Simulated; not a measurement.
# O6NiSr2Mo, PBE: a self-consistent calculation at fixed positions

Program: an electronic-structure code (development build), plane waves with its own PAW datasets. The cell is strained, with displaced atoms. It was generated, and needn't be a real material.

## Input

Lengths are in Å, energies in eV and positions fractional. Keys for the starting density, mixing and convergence are left out.

```yaml
crystal:
  lattice:
    - [-0.012663, 3.960653, 3.915868]
    - [3.887584, -0.008669, 3.911874]
    - [3.891948, 3.961023, -0.013034]
  atoms:
    - { symbol: O, position: [0.752279, 0.244776, 0.218119] }
    - { symbol: O, position: [0.208203, 0.754952, 0.271404] }
    - { symbol: O, position: [0.231982, 0.755844, 0.749587] }
    - { symbol: O, position: [0.691037, 0.279854, 0.765869] }
    - { symbol: O, position: [0.233145, 0.277341, 0.754612] }
    - { symbol: O, position: [0.763217, 0.746643, 0.24748] }
    - { symbol: Ni, position: [0.480504, 0.551584, 0.473108] }
    - { symbol: Sr, position: [0.257581, 0.300412, 0.230811] }
    - { symbol: Sr, position: [0.776076, 0.770818, 0.760295] }
    - { symbol: Mo, position: [0.018305, 0.015681, 0.996555] }
kpoints:
  mp_grid: { grid: [4, 4, 4], shift: [0.0, 0.5, 0.0] }
magnetization:
  spin_polarized: false
scf:
  occupations: { method: fermi_dirac }
  lower_state_search: "off"
hamiltonian:
  pseudopotentials: { kind: paw }
  xc: pbe
basis:
  ecutwfc: 420
```

## Result

- Free energy: -21294.0899 eV per cell, -2129.4090 eV per atom (its zero depends on the PAW datasets)
- Energy extrapolated to zero smearing: -21293.9965 eV per cell
- Valence electrons: 88
- k-points at the start of the run: 32
- Spin: not polarised

Electrons near each atom are the smooth valence density's integral over a sphere (radii in Å: O 0.95, Ni 1.38, Sr 1.40, Mo 1.40). The spheres may overlap, only waves up to 11 Å⁻¹ are summed, and the values aren't ionic charges.

| Atom | Electrons |
|---|---|
| O 1 | 5.79 |
| O 2 | 5.79 |
| O 3 | 5.72 |
| O 4 | 5.63 |
| O 5 | 5.72 |
| O 6 | 5.70 |
| Ni 7 | 18.32 |
| Sr 8 | 8.10 |
| Sr 9 | 8.10 |
| Mo 10 | 13.83 |

Long-wave Fourier components of the smooth valence density, as its integral over the cell times exp(-iG·r), in electrons:

| h k l | d, Å | Re | Im |
|---|---|---|---|
| 0 0 1 | 4.541 | -2.72 | -2.18 |
| 1 0 0 | 4.541 | -3.35 | -3.16 |
| 0 1 0 | 4.534 | -7.30 | 4.40 |
| 1 1 1 | 4.521 | -5.70 | -0.87 |
| 1 0 1 | 3.965 | 22.0 | 3.92 |
| 1 1 0 | 3.920 | 22.3 | 2.25 |
| 0 1 1 | 3.896 | 22.2 | -4.80 |
| 0 1 -1 | 2.791 | 17.9 | -9.48 |
| 2 1 1 | 2.785 | 19.3 | -5.53 |
| 1 -1 0 | 2.782 | 19.0 | 3.23 |
| 1 1 2 | 2.776 | 19.5 | -4.19 |
| 1 0 -1 | 2.769 | 19.0 | 1.19 |
| 1 2 1 | 2.757 | 17.6 | -10.9 |
| 1 -1 1 | 2.387 | -2.51 | -6.42 |

This state isn't known to be the ground state.
